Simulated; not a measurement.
# Si2SmAg2, PBE: a self-consistent calculation at fixed positions

Program: an electronic-structure code (development build), plane waves with its own PAW datasets. The cell matches entry 1509716 of the Crystallography Open Database, at 0.971 times its volume per atom.

## Input

Lengths are in Å, energies in eV and positions fractional. Keys for the starting density, mixing and convergence are left out.

```yaml
crystal:
  lattice:
    - [0.0, 4.127749, 0.0]
    - [4.127749, 0.0, 0.0]
    - [2.063874, 2.063874, -5.292113]
  atoms:
    - { symbol: Si, position: [0.378, 0.378, 0.244] }
    - { symbol: Si, position: [0.622, 0.622, 0.756] }
    - { symbol: Sm, position: [0.0, 0.0, 0.0] }
    - { symbol: Ag, position: [0.75, 0.25, 0.5] }
    - { symbol: Ag, position: [0.25, 0.75, 0.5] }
kpoints:
  mp_grid: { grid: [5, 5, 4], shift: [0.5, 0.5, 0.5] }
magnetization:
  spin_polarized: false
scf:
  occupations: { method: fermi_dirac }
  lower_state_search: "off"
hamiltonian:
  pseudopotentials: { kind: paw }
  xc: pbe
basis:
  ecutwfc: 420
```

## Result

- Free energy: -24694.3365 eV per cell, -4938.8673 eV per atom (its zero depends on the PAW datasets)
- Energy extrapolated to zero smearing: -24693.9381 eV per cell
- Valence electrons: 62
- k-points at the start of the run: 30
- Spin: not polarised

Electrons near each atom are the smooth valence density's integral over a sphere (radii in Å: Si 1.40, Sm 1.40, Ag 1.40). The spheres may overlap, only waves up to 11 Å⁻¹ are summed, and the values aren't ionic charges.

| Atom | Electrons |
|---|---|
| Si 1 | 3.57 |
| Si 2 | 3.57 |
| Sm 3 | 13.69 |
| Ag 4 | 18.44 |
| Ag 5 | 18.44 |

Long-wave Fourier components of the smooth valence density, as its integral over the cell times exp(-iG·r), in electrons:

| h k l | d, Å | Re | Im |
|---|---|---|---|
| 0 0 1 | 5.292 | -19.9 | 0.00 |
| 0 1 0 | 3.846 | 7.94 | 0.00 |
| 0 1 1 | 3.846 | 7.94 | 0.00 |
| 1 0 0 | 3.846 | 7.94 | 0.00 |
| 1 0 1 | 3.846 | 7.94 | 0.00 |
| 1 1 1 | 2.919 | -14.4 | 0.00 |
| 1 -1 0 | 2.919 | -14.4 | 0.00 |
| 0 1 2 | 2.682 | 8.66 | 0.00 |
| 0 1 -1 | 2.682 | 8.66 | 0.00 |
| 1 0 2 | 2.682 | 8.66 | 0.00 |
| 1 0 -1 | 2.682 | 8.66 | 0.00 |
| 0 0 2 | 2.646 | 28.8 | 0.00 |
| 1 1 0 | 2.556 | 29.3 | 0.00 |
| 1 1 2 | 2.556 | 29.3 | 0.00 |

This state isn't known to be the ground state.
